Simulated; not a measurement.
# YbPt3, HSE06: a self-consistent calculation at fixed positions

Program: an electronic-structure code (development build), plane waves with its own PAW datasets. The cell is a known structure type with other elements put in, at an estimated volume. It was generated, and needn't be a real material.

## Input

Lengths are in Å, energies in eV and positions fractional. Keys for the starting density, mixing and convergence are left out.

```yaml
crystal:
  lattice:
    - [4.030784, 0.0, 0.0]
    - [0.0, 4.030784, 0.0]
    - [0.0, 0.0, 4.030784]
  atoms:
    - { symbol: Yb, position: [0.0, 0.0, 0.0] }
    - { symbol: Pt, position: [0.0, 0.5, 0.5] }
    - { symbol: Pt, position: [0.5, 0.0, 0.5] }
    - { symbol: Pt, position: [0.5, 0.5, 0.0] }
kpoints:
  mp_grid: { grid: [3, 3, 3], shift: [0, 0, 0] }
magnetization:
  spin_polarized: false
scf:
  occupations: { method: fermi_dirac }
hamiltonian:
  pseudopotentials: { kind: paw }
  xc: hse06
basis:
  ecutwfc: 420
```

## Result

The hybrid ran on the mesh above. Its free energy and density were then corrected to a 5×5×5 mesh, by adding the change that a PBE run showed between the two meshes.

- Free energy: -51371.9446 eV per cell, -12842.9861 eV per atom (its zero depends on the PAW datasets)
- Valence electrons: 78
- Spin: not polarised

Electrons near each atom are the smooth valence density's integral over a sphere (radii in Å: Yb 1.40, Pt 1.40). The spheres may overlap, only waves up to 11 Å⁻¹ are summed, and the values aren't ionic charges.

| Atom | Electrons |
|---|---|
| Yb 1 | 22.42 |
| Pt 2 | 17.08 |
| Pt 3 | 17.08 |
| Pt 4 | 17.08 |

Long-wave Fourier components of the smooth valence density, as its integral over the cell times exp(-iG·r), in electrons:

| h k l | d, Å | Re | Im |
|---|---|---|---|
| 0 0 1 | 4.031 | 5.60 | 0.00 |
| 0 1 0 | 4.031 | 5.60 | 0.00 |
| 1 0 0 | 4.031 | 5.60 | 0.00 |
| 0 1 1 | 2.850 | 5.62 | 0.00 |
| 0 1 -1 | 2.850 | 5.62 | 0.00 |
| 1 0 1 | 2.850 | 5.62 | 0.00 |
| 1 0 -1 | 2.850 | 5.62 | 0.00 |
| 1 1 0 | 2.850 | 5.62 | 0.00 |
| 1 -1 0 | 2.850 | 5.62 | 0.00 |
| 1 1 1 | 2.327 | 38.0 | 0.00 |
| 1 1 -1 | 2.327 | 38.0 | 0.00 |
| 1 -1 1 | 2.327 | 38.0 | 0.00 |
| 1 -1 -1 | 2.327 | 38.0 | 0.00 |
| 0 0 2 | 2.015 | 31.3 | 0.00 |

This state isn't known to be the ground state.
